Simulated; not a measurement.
# Ti2O4, LDA with spin-orbit coupling: a self-consistent calculation at fixed positions

Program: an electronic-structure code (development build), plane waves with its own PAW datasets. The cell is strained, with displaced atoms. It was generated, and needn't be a real material.

## Input

Lengths are in Å, energies in eV and positions fractional. Keys for the starting density, mixing and convergence are left out.

```yaml
crystal:
  lattice:
    - [-2.00616362, 1.96915126, 4.98185321]
    - [1.80590502, -1.90475801, 4.87666036]
    - [1.98520602, 1.88380041, -4.95625842]
  atoms:
    - { symbol: Ti, position: [0.00174721, 0.99340034, 0.00607893], spin: 1, spin_axis: [0.35064, 0.33273, -0.87541] }
    - { symbol: Ti, position: [0.73910236, 0.25820709, 0.48757137], spin: 1, spin_axis: [0.35064, 0.33273, -0.87541] }
    - { symbol: O, position: [0.18157268, 0.16673214, 0.99103698] }
    - { symbol: O, position: [0.93203088, 0.41895942, 0.50428789] }
    - { symbol: O, position: [0.57865956, 0.0612547, 0.50223481] }
    - { symbol: O, position: [0.82405413, 0.83328696, 0.00162593] }
kpoints:
  mp_grid: { grid: [5, 5, 7], shift: [0.0, 0.5, 0.5] }
magnetization:
  noncollinear: true
  spin_orbit: true
scf:
  occupations: { method: fermi_dirac }
hamiltonian:
  pseudopotentials: { kind: paw_fr }
  xc: lda
basis:
  ecutwfc: 420
```

## Result

- Free energy: -7126.6991 eV per cell, -1187.7832 eV per atom (its zero depends on the PAW datasets)
- Energy extrapolated to zero smearing: -7126.6991 eV per cell
- Valence electrons: 48
- k-points at the start of the run: 175
- Spin: spinor wavefunctions, with every site's spin moment under 0.01 μB

Electrons near each atom are the smooth valence density's integral over a sphere (radii in Å: Ti 1.40, O 0.95). The spheres may overlap, only waves up to 11 Å⁻¹ are summed, and the values aren't ionic charges.

| Atom | Electrons |
|---|---|
| Ti 1 | 12.70 |
| Ti 2 | 12.56 |
| O 3 | 5.74 |
| O 4 | 5.89 |
| O 5 | 5.73 |
| O 6 | 5.91 |

Long-wave Fourier components of the smooth valence density, as its integral over the cell times exp(-iG·r), in electrons:

| h k l | d, Å | Re | Im |
|---|---|---|---|
| 1 1 -1 | 4.926 | 0.21 | 1.78 |
| 1 0 0 | 3.604 | 12.0 | 12.3 |
| 1 0 -1 | 3.586 | 11.9 | -12.5 |
| 0 1 -1 | 3.572 | 13.3 | 12.8 |
| 0 1 0 | 3.488 | 12.7 | -11.8 |
| 1 -1 0 | 2.716 | 0.06 | -0.52 |
| 0 0 1 | 2.687 | 0.01 | -0.38 |
| 2 1 -2 | 2.534 | -0.83 | -0.38 |
| 2 1 -1 | 2.515 | -1.70 | 2.44 |
| 1 2 -2 | 2.483 | -3.87 | 3.01 |
| 2 2 -2 | 2.463 | 7.60 | 0.09 |
| 1 2 -1 | 2.432 | -0.16 | -0.53 |
| 2 0 -1 | 2.418 | 2.47 | 0.95 |
| 1 1 -2 | 2.379 | 2.60 | -0.22 |

This state isn't known to be the ground state.
